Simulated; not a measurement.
# As8Nb10Pd8, PBE: a self-consistent calculation at fixed positions

Program: an electronic-structure code (development build), plane waves with its own PAW datasets. The cell is disordered. It was generated, and needn't be a real material.

## Input

Lengths are in Å, energies in eV and positions fractional. Keys for the starting density, mixing and convergence are left out.

```yaml
crystal:
  lattice:
    - [8.027614, -0.17901, 0.48377]
    - [0.841501, 7.366547, -1.554047]
    - [0.633475, 0.314482, 6.955374]
  atoms:
    - { symbol: As, position: [0.244063, 0.431714, 0.023726] }
    - { symbol: As, position: [0.385794, 0.116969, 0.710903] }
    - { symbol: As, position: [0.735041, 0.362377, 0.854144] }
    - { symbol: As, position: [0.932981, 0.042569, 0.34845] }
    - { symbol: As, position: [0.150874, 0.931167, 0.515821] }
    - { symbol: As, position: [0.746999, 0.936156, 0.558275] }
    - { symbol: As, position: [0.806722, 0.007985, 0.856637] }
    - { symbol: As, position: [0.9604, 0.165665, 0.656395] }
    - { symbol: Nb, position: [0.915136, 0.448855, 0.096185] }
    - { symbol: Nb, position: [0.360953, 0.128571, 0.367909] }
    - { symbol: Nb, position: [0.032729, 0.467337, 0.450159] }
    - { symbol: Nb, position: [0.61174, 0.7615, 0.846416] }
    - { symbol: Nb, position: [0.69492, 0.189909, 0.178385] }
    - { symbol: Nb, position: [0.290418, 0.422154, 0.660943] }
    - { symbol: Nb, position: [0.953574, 0.670634, 0.815828] }
    - { symbol: Nb, position: [0.427717, 0.769786, 0.216918] }
    - { symbol: Pd, position: [0.371405, 0.012212, 0.00056] }
    - { symbol: Pd, position: [0.779028, 0.840617, 0.149874] }
    - { symbol: Pd, position: [0.286266, 0.711806, 0.903204] }
    - { symbol: Pd, position: [0.100118, 0.994424, 0.861873] }
    - { symbol: Pd, position: [0.404528, 0.805966, 0.596113] }
    - { symbol: Pd, position: [0.750562, 0.320199, 0.519856] }
    - { symbol: Pd, position: [0.386378, 0.45297, 0.295927] }
    - { symbol: Pd, position: [0.119838, 0.198534, 0.167355] }
    - { symbol: Nb, position: [0.689947, 0.631686, 0.410689] }
    - { symbol: Nb, position: [0.079746, 0.735228, 0.227127] }
kpoints:
  mp_grid: { grid: [3, 3, 3], shift: [0.5, 0.0, 0.0] }
magnetization:
  spin_polarized: false
scf:
  occupations: { method: fermi_dirac }
  lower_state_search: "off"
hamiltonian:
  pseudopotentials: { kind: paw }
  xc: pbe
basis:
  ecutwfc: 420
```

## Result

- Free energy: -140137.6371 eV per cell, -5389.9091 eV per atom (its zero depends on the PAW datasets)
- Energy extrapolated to zero smearing: -140137.3050 eV per cell
- Valence electrons: 394
- k-points at the start of the run: 14
- Spin: not polarised

Electrons near each atom are the smooth valence density's integral over a sphere (radii in Å: As 1.40, Nb 1.40, Pd 1.40). The spheres may overlap, only waves up to 11 Å⁻¹ are summed, and the values aren't ionic charges.

| Atom | Electrons |
|---|---|
| As 1 | 14.70 |
| As 2 | 14.69 |
| As 3 | 14.52 |
| As 4 | 15.20 |
| As 5 | 14.97 |
| As 6 | 14.76 |
| As 7 | 15.11 |
| As 8 | 15.11 |
| Nb 9 | 11.77 |
| Nb 10 | 11.74 |
| Nb 11 | 11.60 |
| Nb 12 | 11.64 |
| Nb 13 | 11.53 |
| Nb 14 | 11.58 |
| Nb 15 | 11.50 |
| Nb 16 | 11.65 |
| Pd 17 | 18.00 |
| Pd 18 | 17.80 |
| Pd 19 | 18.00 |
| Pd 20 | 17.92 |
| Pd 21 | 17.88 |
| Pd 22 | 17.84 |
| Pd 23 | 17.61 |
| Pd 24 | 18.01 |
| Nb 25 | 11.54 |
| Nb 26 | 11.78 |

Long-wave Fourier components of the smooth valence density, as its integral over the cell times exp(-iG·r), in electrons:

| h k l | d, Å | Re | Im |
|---|---|---|---|
| 1 0 0 | 7.913 | 19.6 | -16.1 |
| 0 1 0 | 7.451 | 42.1 | 1.34 |
| 0 0 1 | 6.819 | 4.20 | 1.73 |
| 1 1 0 | 5.722 | 15.9 | -18.1 |
| 1 0 1 | 5.641 | 1.57 | -20.1 |
| 0 1 -1 | 5.500 | 6.30 | -9.03 |
| 1 -1 0 | 5.169 | 3.51 | 23.4 |
| 1 0 -1 | 4.793 | 5.38 | -12.5 |
| 0 1 1 | 4.664 | -7.57 | 33.5 |
| 1 -1 1 | 4.641 | 2.30 | -21.0 |
| 1 1 -1 | 4.401 | -31.7 | -4.62 |
| 1 1 1 | 4.366 | -2.03 | 23.2 |
| 2 0 0 | 3.957 | -46.6 | 44.7 |
| 1 -1 -1 | 3.741 | -12.3 | 21.1 |

This state isn't known to be the ground state.
